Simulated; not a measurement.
# Nd2N2As2O2, PBE with on-site exact exchange: a self-consistent calculation at fixed positions

Program: an electronic-structure code (development build), plane waves with its own PAW datasets. The cell is a known structure type with other elements put in, at an estimated volume. It was generated, and needn't be a real material.

## Input

Lengths are in Å, energies in eV and positions fractional. Keys for the starting density, mixing and convergence are left out.

```yaml
crystal:
  lattice:
    - [3.89054289, 0.0, 0.0]
    - [0.0, 3.89054289, 0.0]
    - [0.0, 0.0, 8.69835302]
  atoms:
    - { symbol: Nd, position: [0.25, 0.25, 0.1346], spin: 3.0 }
    - { symbol: Nd, position: [0.75, 0.75, 0.8654], spin: 3.0 }
    - { symbol: "N", position: [0.75, 0.25, 0.5] }
    - { symbol: "N", position: [0.25, 0.75, 0.5] }
    - { symbol: As, position: [0.25, 0.25, 0.6688] }
    - { symbol: As, position: [0.75, 0.75, 0.3312] }
    - { symbol: O, position: [0.75, 0.25, 0.0] }
    - { symbol: O, position: [0.25, 0.75, 0.0] }
kpoints:
  mp_grid: { grid: [5, 5, 2], shift: [0.0, 0.0, 0.0] }
magnetization:
  spin_polarized: true
scf:
  occupations: { method: fermi_dirac }
hamiltonian:
  pseudopotentials: { kind: paw }
  xc: pbe
  hubbard:
    projectors: all-electron-ortho-atomic
    sites: [{ species: Nd, l: f, exx: { coeff: 0.15 } }]
basis:
  ecutwfc: 420
```

## Result

- Free energy: -26271.1369 eV per cell, -3283.8921 eV per atom (its zero depends on the PAW datasets)
- Energy extrapolated to zero smearing: -26271.0665 eV per cell
- Valence electrons: 80
- k-points at the start of the run: 26 (the crystal's symmetry wasn't imposed)
- Spin: collinear
- Total spin moment of the cell: about 7.2 μB

Electrons near each atom are the smooth valence density's integral over a sphere (radii in Å: Nd 1.40, N 1.02, As 1.40, O 0.95). The spheres may overlap, only waves up to 11 Å⁻¹ are summed, and the values aren't ionic charges. The spin moments are the program's own, from other spheres that don't overlap.

| Atom | Electrons | Spin moment, μB |
|---|---|---|
| Nd 1 | 11.67 | 2.85 |
| Nd 2 | 11.67 | 2.85 |
| N 3 | 4.34 | 0.52 |
| N 4 | 4.34 | 0.52 |
| As 5 | 13.78 | -0.03 |
| As 6 | 13.78 | -0.03 |
| O 7 | 5.77 | -0.01 |
| O 8 | 5.77 | -0.01 |

Long-wave Fourier components of the smooth valence density, as its integral over the cell times exp(-iG·r), in electrons:

| h k l | d, Å | Re | Im |
|---|---|---|---|
| 0 0 1 | 8.698 | 4.84 | 0.00 |
| 0 0 2 | 4.349 | 4.01 | 0.00 |
| 0 1 1 | 3.551 | 7.50 | 0.00 |
| 0 1 -1 | 3.551 | -7.50 | 0.00 |
| 1 0 1 | 3.551 | 7.50 | 0.00 |
| 1 0 -1 | 3.551 | -7.50 | 0.00 |
| 0 1 2 | 2.900 | -29.1 | 0.00 |
| 0 1 -2 | 2.900 | 29.1 | 0.00 |
| 1 0 2 | 2.900 | -29.1 | 0.00 |
| 1 0 -2 | 2.900 | 29.1 | 0.00 |
| 0 0 3 | 2.900 | 11.7 | 0.00 |
| 1 1 0 | 2.751 | -15.7 | 0.00 |
| 1 -1 0 | 2.751 | 15.7 | 0.00 |
| 1 1 1 | 2.623 | 4.05 | -0.02 |

This state isn't known to be the ground state. An open f shell has many self-consistent states, and a run often ends in a higher one.
